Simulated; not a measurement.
# Ge4Ga2, r2SCAN: a self-consistent calculation at fixed positions

Program: an electronic-structure code (development build), plane waves with its own PAW datasets. The cell is a known structure type with other elements put in, at an estimated volume. It was generated, and needn't be a real material.

## Input

Lengths are in Å, energies in eV and positions fractional. Keys for the starting density, mixing and convergence are left out.

```yaml
crystal:
  lattice:
    - [3.791914, 0.0, 0.0]
    - [1.895957, -7.492665, 0.0]
    - [0.0, 0.0, -3.763194]
  atoms:
    - { symbol: Ge, position: [0.75, 0.5, 0.75] }
    - { symbol: Ge, position: [0.25, 0.5, 0.25] }
    - { symbol: Ga, position: [0.106, 0.788, 0.75] }
    - { symbol: Ga, position: [0.894, 0.212, 0.25] }
    - { symbol: Ge, position: [0.441, 0.118, 0.75] }
    - { symbol: Ge, position: [0.559, 0.882, 0.25] }
kpoints:
  mp_grid: { grid: [5, 3, 5], shift: [0.5, 0.5, 0.0] }
magnetization:
  spin_polarized: false
scf:
  occupations: { method: fermi_dirac }
  lower_state_search: "off"
hamiltonian:
  pseudopotentials: { kind: paw }
  xc: r2scan
basis:
  ecutwfc: 500
```

## Result

- Free energy: -24789.6244 eV per cell, -4131.6041 eV per atom (its zero depends on the PAW datasets)
- Energy extrapolated to zero smearing: -24789.5939 eV per cell
- Valence electrons: 82
- k-points at the start of the run: 24
- Spin: not polarised

Electrons near each atom are the smooth valence density's integral over a sphere (radii in Å: Ge 1.40, Ga 1.40). The spheres may overlap, only waves up to 11 Å⁻¹ are summed, and the values aren't ionic charges.

| Atom | Electrons |
|---|---|
| Ge 1 | 12.91 |
| Ge 2 | 12.91 |
| Ga 3 | 11.97 |
| Ga 4 | 11.97 |
| Ge 5 | 12.96 |
| Ge 6 | 12.96 |

Long-wave Fourier components of the smooth valence density, as its integral over the cell times exp(-iG·r), in electrons:

| h k l | d, Å | Re | Im |
|---|---|---|---|
| 0 1 0 | 7.493 | -1.10 | 0.00 |
| 0 2 0 | 3.746 | 5.52 | 0.00 |
| 1 0 0 | 3.676 | -4.24 | 0.00 |
| 1 1 0 | 3.676 | -4.24 | 0.00 |
| 0 1 1 | 3.363 | -4.82 | 0.00 |
| 0 1 -1 | 3.363 | 4.82 | 0.00 |
| 1 2 0 | 3.020 | -16.1 | 0.00 |
| 1 -1 0 | 3.020 | -16.2 | 0.00 |
| 0 2 1 | 2.655 | 10.1 | 0.00 |
| 0 2 -1 | 2.655 | -10.1 | 0.00 |
| 1 0 1 | 2.630 | -0.97 | 0.00 |
| 1 0 -1 | 2.630 | 0.97 | 0.00 |
| 1 1 1 | 2.630 | 0.97 | 0.00 |
| 1 1 -1 | 2.630 | -0.97 | 0.00 |

This state isn't known to be the ground state.
